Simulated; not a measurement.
# Ni2Re2Pr, r2SCAN +U: a self-consistent calculation at fixed positions

Program: an electronic-structure code (development build), plane waves with its own PAW datasets. The cell is a known structure type with other elements put in, at an estimated volume. It was generated, and needn't be a real material.

## Input

Lengths are in Å, energies in eV and positions fractional. Keys for the starting density, mixing and convergence are left out.

```yaml
crystal:
  lattice:
    - [0.0, 4.10078834, 0.0]
    - [4.10078834, 0.0, 0.0]
    - [2.05039417, 2.05039417, -4.91847682]
  atoms:
    - { symbol: Ni, position: [0.75, 0.25, 0.5] }
    - { symbol: Ni, position: [0.25, 0.75, 0.5] }
    - { symbol: Re, position: [0.372, 0.372, 0.256] }
    - { symbol: Re, position: [0.628, 0.628, 0.744] }
    - { symbol: Pr, position: [0.0, 0.0, 0.0] }
kpoints:
  mp_grid: { grid: [5, 5, 4], shift: [0.0, 0.0, 0.5] }
magnetization:
  spin_polarized: false
scf:
  occupations: { method: fermi_dirac }
hamiltonian:
  pseudopotentials: { kind: paw }
  xc: r2scan
  hubbard:
    projectors: all-electron-ortho-atomic
    sites:
      - { species: Ni, l: d, u_eff: 3.13 }
      - { species: Pr, l: f, u_eff: 2.18 }
basis:
  ecutwfc: 500
```

## Result

- Free energy: -40394.1801 eV per cell, -8078.8360 eV per atom (its zero depends on the PAW datasets)
- Energy extrapolated to zero smearing: -40394.1001 eV per cell
- Valence electrons: 79
- k-points at the start of the run: 30
- Spin: not polarised

Electrons near each atom are the smooth valence density's integral over a sphere (radii in Å: Ni 1.38, Re 1.40, Pr 1.40). The spheres may overlap, only waves up to 11 Å⁻¹ are summed, and the values aren't ionic charges.

| Atom | Electrons |
|---|---|
| Ni 1 | 18.31 |
| Ni 2 | 18.31 |
| Re 3 | 13.85 |
| Re 4 | 13.85 |
| Pr 5 | 10.48 |

Eigenvalues of the Hubbard occupation matrices (for one spin):

- Ni 1 3d: 0.85 0.85 0.89 0.91 0.92
- Ni 2 3d: 0.85 0.85 0.89 0.91 0.92
- Pr 5 4f: 0.01 0.02 0.02 0.02 0.03 0.03 0.92

Long-wave Fourier components of the smooth valence density, as its integral over the cell times exp(-iG·r), in electrons:

| h k l | d, Å | Re | Im |
|---|---|---|---|
| 0 0 1 | 4.918 | -23.9 | 0.00 |
| 0 1 0 | 3.785 | -6.73 | 0.00 |
| 0 1 1 | 3.785 | -6.73 | 0.00 |
| 1 0 0 | 3.785 | -6.73 | 0.00 |
| 1 0 1 | 3.785 | -6.73 | 0.00 |
| 1 1 1 | 2.900 | -5.87 | 0.00 |
| 1 -1 0 | 2.900 | -5.87 | 0.00 |
| 0 1 2 | 2.561 | 14.3 | 0.00 |
| 0 1 -1 | 2.561 | 14.3 | 0.00 |
| 1 0 2 | 2.561 | 14.3 | 0.00 |
| 1 0 -1 | 2.561 | 14.3 | 0.00 |
| 1 1 0 | 2.498 | 28.4 | 0.00 |
| 1 1 2 | 2.498 | 28.4 | 0.00 |
| 1 -1 1 | 2.498 | 28.4 | 0.00 |

This state isn't known to be the ground state.
